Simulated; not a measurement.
# Br4, r2SCAN: a self-consistent calculation at fixed positions

Program: an electronic-structure code (development build), plane waves with its own PAW datasets. The cell is a known structure type with other elements put in, then strained and with its atoms displaced. It was generated, and needn't be a real material.

## Input

Lengths are in Å, energies in eV and positions fractional. Keys for the starting density, mixing and convergence are left out.

```yaml
crystal:
  lattice:
    - [-3.332065, 0.005267, 2.381077]
    - [-0.024964, -8.907621, -0.054192]
    - [3.322425, 0.024126, 2.36765]
  atoms:
    - { symbol: Br, position: [0.128893, 0.902795, 0.130536] }
    - { symbol: Br, position: [0.629314, 0.614948, 0.642353] }
    - { symbol: Br, position: [0.871233, 0.103303, 0.865872] }
    - { symbol: Br, position: [0.37139, 0.402957, 0.379751] }
kpoints:
  mp_grid: { grid: [5, 2, 5], shift: [0.0, 0.0, 0.5] }
magnetization:
  spin_polarized: false
scf:
  occupations: { method: fermi_dirac }
  lower_state_search: "off"
hamiltonian:
  pseudopotentials: { kind: paw }
  xc: r2scan
basis:
  ecutwfc: 500
```

## Result

- Free energy: -11171.1540 eV per cell, -2792.7885 eV per atom (its zero depends on the PAW datasets)
- Energy extrapolated to zero smearing: -11171.1540 eV per cell
- Valence electrons: 28
- k-points at the start of the run: 26
- Spin: not polarised

Electrons near each atom are the smooth valence density's integral over a sphere (radii in Å: Br 1.40). The spheres may overlap, only waves up to 11 Å⁻¹ are summed, and the values aren't ionic charges.

| Atom | Electrons |
|---|---|
| Br 1 | 6.12 |
| Br 2 | 6.06 |
| Br 3 | 6.12 |
| Br 4 | 6.06 |

Long-wave Fourier components of the smooth valence density, as its integral over the cell times exp(-iG·r), in electrons:

| h k l | d, Å | Re | Im |
|---|---|---|---|
| 0 1 0 | 8.907 | 0.27 | 0.36 |
| 0 2 0 | 4.454 | 5.05 | -0.36 |
| 0 0 1 | 3.858 | -0.02 | 0.44 |
| 1 -1 0 | 3.560 | 8.03 | 0.40 |
| 0 1 -1 | 3.557 | 7.85 | 0.06 |
| 1 1 0 | 3.543 | 7.68 | -0.17 |
| 0 1 1 | 3.523 | 7.49 | -0.13 |
| 1 0 -1 | 3.327 | 12.8 | 0.35 |
| 1 1 -1 | 3.123 | 0.01 | -0.19 |
| 1 -1 -1 | 3.111 | 0.28 | -0.52 |
| 0 3 0 | 2.969 | 0.56 | -0.30 |
| 0 2 -1 | 2.935 | -7.37 | 0.34 |
| 1 -2 0 | 2.932 | -7.18 | -0.59 |
| 1 2 0 | 2.913 | 7.62 | -0.53 |

This state isn't known to be the ground state.
